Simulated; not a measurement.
# Mg4Se4Y2, PBE: a self-consistent calculation at fixed positions

Program: an electronic-structure code (development build), plane waves with its own PAW datasets. The cell is a crystal's, with a point defect. It was generated, and needn't be a real material.

## Input

Lengths are in Å, energies in eV and positions fractional. Keys for the starting density, mixing and convergence are left out.

```yaml
crystal:
  lattice:
    - [6.761421, 3.984348, 0.063202]
    - [-2.293688, 4.053423, 0.038404]
    - [0.020656, 0.085802, 7.792211]
  atoms:
    - { symbol: Mg, position: [0.18463, 0.518802, 0.649609] }
    - { symbol: Se, position: [0.676791, 0.01065, 0.626667] }
    - { symbol: Mg, position: [0.321916, 0.94976, 0.365221] }
    - { symbol: Mg, position: [0.799006, 0.477452, 0.332859] }
    - { symbol: Se, position: [0.170325, 0.494079, 0.250435] }
    - { symbol: Se, position: [0.650198, 0.02962, 0.276316] }
    - { symbol: Se, position: [0.299106, 0.008103, 0.762004] }
    - { symbol: Mg, position: [0.850677, 0.555772, 0.734755] }
    - { symbol: "Y", position: [0.992004, 0.034054, 0.008741] }
    - { symbol: "Y", position: [0.50391, 0.486276, 0.019261] }
kpoints:
  mp_grid: { grid: [3, 4, 3], shift: [0.0, 0.0, 0.5] }
magnetization:
  spin_polarized: false
scf:
  occupations: { method: fermi_dirac, width: 0.0248 }
  lower_state_search: "off"
hamiltonian:
  pseudopotentials: { kind: paw }
  xc: pbe
total_charge: -2
basis:
  ecutwfc: 420
```

## Result

- Free energy: -37258.8324 eV per cell, -3725.8832 eV per atom (its zero depends on the PAW datasets)
- Energy extrapolated to zero smearing: -37258.8240 eV per cell
- Valence electrons: 128
- k-points at the start of the run: 19
- Spin: not polarised

Electrons near each atom are the smooth valence density's integral over a sphere (radii in Å: Mg 1.40, Se 1.40, Y 1.40). The spheres may overlap, only waves up to 11 Å⁻¹ are summed, and the values aren't ionic charges.

| Atom | Electrons |
|---|---|
| Mg 1 | 8.99 |
| Se 2 | 14.99 |
| Mg 3 | 8.92 |
| Mg 4 | 8.95 |
| Se 5 | 15.04 |
| Se 6 | 15.14 |
| Se 7 | 15.06 |
| Mg 8 | 9.03 |
| Y 9 | 8.80 |
| Y 10 | 8.78 |

Long-wave Fourier components of the smooth valence density, as its integral over the cell times exp(-iG·r), in electrons:

| h k l | d, Å | Re | Im |
|---|---|---|---|
| 1 0 0 | 7.846 | -4.76 | -1.58 |
| 0 0 1 | 7.791 | -9.97 | -3.93 |
| 1 0 1 | 5.572 | 8.17 | -4.19 |
| 1 0 -1 | 5.486 | 0.08 | -7.76 |
| 0 1 0 | 4.656 | 10.0 | -1.60 |
| 1 1 0 | 4.035 | -19.1 | 9.08 |
| 0 1 1 | 4.026 | -10.2 | 6.97 |
| 1 -1 0 | 3.974 | -26.5 | 6.10 |
| 0 1 -1 | 3.969 | -1.50 | -13.0 |
| 2 0 0 | 3.923 | -34.3 | -12.5 |
| 0 0 2 | 3.895 | -39.0 | -3.46 |
| 1 1 1 | 3.616 | 29.9 | -10.2 |
| 1 1 -1 | 3.551 | 8.45 | -2.64 |
| 1 -1 -1 | 3.549 | 9.90 | -12.0 |

This state isn't known to be the ground state.
